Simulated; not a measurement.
# Pr2O4, PBE +U: a self-consistent calculation at fixed positions

Program: an electronic-structure code (development build), plane waves with its own PAW datasets. The cell is a known structure type with other elements put in, at an estimated volume. It was generated, and needn't be a real material.

## Input

Lengths are in Å, energies in eV and positions fractional. Keys for the starting density, mixing and convergence are left out.

```yaml
crystal:
  lattice:
    - [2.70755469, 2.70755469, 0.0]
    - [-2.70755469, 2.70755469, 0.0]
    - [0.0, 0.0, 5.41510937]
  atoms:
    - { symbol: Pr, position: [0.0, 0.0, 0.0], spin: 1.0 }
    - { symbol: Pr, position: [0.5, 0.5, 0.5], spin: -1.0 }
    - { symbol: O, position: [0.5, 0.0, 0.25] }
    - { symbol: O, position: [0.0, 0.5, 0.75] }
    - { symbol: O, position: [0.5, 0.0, 0.75] }
    - { symbol: O, position: [0.0, 0.5, 0.25] }
kpoints:
  mp_grid: { grid: [5, 5, 4], shift: [0.0, 0.0, 0.5] }
magnetization:
  spin_polarized: true
scf:
  occupations: { method: fermi_dirac, width: 0.094 }
hamiltonian:
  pseudopotentials: { kind: paw }
  xc: pbe
  hubbard:
    projectors: all-electron-ortho-atomic
    sites: [{ species: Pr, l: f, u_eff: 6.56 }]
basis:
  ecutwfc: 420
```

## Result

- Free energy: -16142.9662 eV per cell, -2690.4944 eV per atom (its zero depends on the PAW datasets)
- Energy extrapolated to zero smearing: -16142.9619 eV per cell
- Valence electrons: 50
- k-points at the start of the run: 50 (the crystal's symmetry wasn't imposed)
- Spin: collinear
- Total spin moment of the cell: about 0.0 μB

Electrons near each atom are the smooth valence density's integral over a sphere (radii in Å: Pr 1.40, O 0.95). The spheres may overlap, only waves up to 11 Å⁻¹ are summed, and the values aren't ionic charges. The spin moments are the program's own, from other spheres that don't overlap.

| Atom | Electrons | Spin moment, μB |
|---|---|---|
| Pr 1 | 10.41 | 1.19 |
| Pr 2 | 10.41 | -1.19 |
| O 3 | 5.71 | 0.02 |
| O 4 | 5.71 | -0.02 |
| O 5 | 5.71 | 0.02 |
| O 6 | 5.71 | -0.02 |

Long-wave Fourier components of the smooth valence density, as its integral over the cell times exp(-iG·r), in electrons:

| h k l | d, Å | Re | Im |
|---|---|---|---|
| 0 1 1 | 3.126 | 11.6 | 0.00 |
| 0 1 -1 | 3.126 | 11.6 | 0.00 |
| 1 0 1 | 3.126 | 11.6 | 0.00 |
| 1 0 -1 | 3.126 | 11.6 | 0.00 |
| 1 1 0 | 2.708 | -7.68 | 0.00 |
| 1 -1 0 | 2.708 | -7.68 | 0.00 |
| 0 0 2 | 2.708 | -7.69 | 0.00 |
| 0 2 0 | 1.915 | 15.3 | 0.00 |
| 2 0 0 | 1.915 | 15.2 | 0.00 |
| 1 1 2 | 1.915 | 15.2 | 0.00 |
| 1 1 -2 | 1.915 | 15.2 | 0.00 |
| 1 -1 2 | 1.915 | 15.2 | 0.00 |
| 1 -1 -2 | 1.915 | 15.2 | 0.00 |
| 1 2 1 | 1.633 | 1.73 | 0.00 |

This state isn't known to be the ground state. An open f shell has many self-consistent states, and a run often ends in a higher one.
